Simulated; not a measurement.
# Zr2, a composed functional: a self-consistent calculation at fixed positions

Program: an electronic-structure code (development build), plane waves with its own PAW datasets. The cell is a known structure type with other elements put in, at an estimated volume. It was generated, and needn't be a real material.

## Input

Lengths are in Å, energies in eV and positions fractional. Keys for the starting density, mixing and convergence are left out.

```yaml
crystal:
  lattice:
    - [1.514546, 2.623268, 0.0]
    - [-1.514546, 2.623268, 0.0]
    - [0.0, 0.0, 4.792613]
  atoms:
    - { symbol: Zr, position: [0.33333, 0.33334, 0.25] }
    - { symbol: Zr, position: [0.66666, 0.66667, 0.75] }
kpoints:
  mp_grid: { grid: [7, 7, 4], shift: [0.0, 0.0, 0.5] }
magnetization:
  spin_polarized: false
scf:
  occupations: { method: cold, width: 0.045 }
  lower_state_search: "off"
hamiltonian:
  pseudopotentials: { kind: paw }
  xc: { exchange: pbe, correlation: lda }
basis:
  ecutwfc: 420
```

## Result

- Free energy: -8455.8374 eV per cell, -4227.9187 eV per atom (its zero depends on the PAW datasets)
- Energy extrapolated to zero smearing: -8455.8373 eV per cell
- Valence electrons: 24
- k-points at the start of the run: 16
- Spin: not polarised

Electrons near each atom are the smooth valence density's integral over a sphere (radii in Å: Zr 1.40). The spheres may overlap, only waves up to 11 Å⁻¹ are summed, and the values aren't ionic charges.

| Atom | Electrons |
|---|---|
| Zr 1 | 10.46 |
| Zr 2 | 10.46 |

Long-wave Fourier components of the smooth valence density, as its integral over the cell times exp(-iG·r), in electrons:

| h k l | d, Å | Re | Im |
|---|---|---|---|
| 0 1 0 | 2.623 | -5.07 | 0.00 |
| 1 1 0 | 2.623 | -5.07 | 0.00 |
| 1 0 0 | 2.623 | -5.07 | 0.00 |
| 0 0 2 | 2.396 | -8.82 | 0.00 |
| 0 1 1 | 2.301 | -7.08 | 0.00 |
| 0 1 -1 | 2.301 | 7.08 | 0.00 |
| 1 1 1 | 2.301 | 7.08 | 0.00 |
| 1 1 -1 | 2.301 | -7.08 | 0.00 |
| 1 0 1 | 2.301 | -7.08 | 0.00 |
| 1 0 -1 | 2.301 | 7.08 | 0.00 |
| 0 1 2 | 1.769 | 2.47 | 0.00 |
| 0 1 -2 | 1.769 | 2.47 | 0.00 |
| 1 1 2 | 1.769 | 2.47 | 0.00 |
| 1 1 -2 | 1.769 | 2.47 | 0.00 |

This state isn't known to be the ground state.
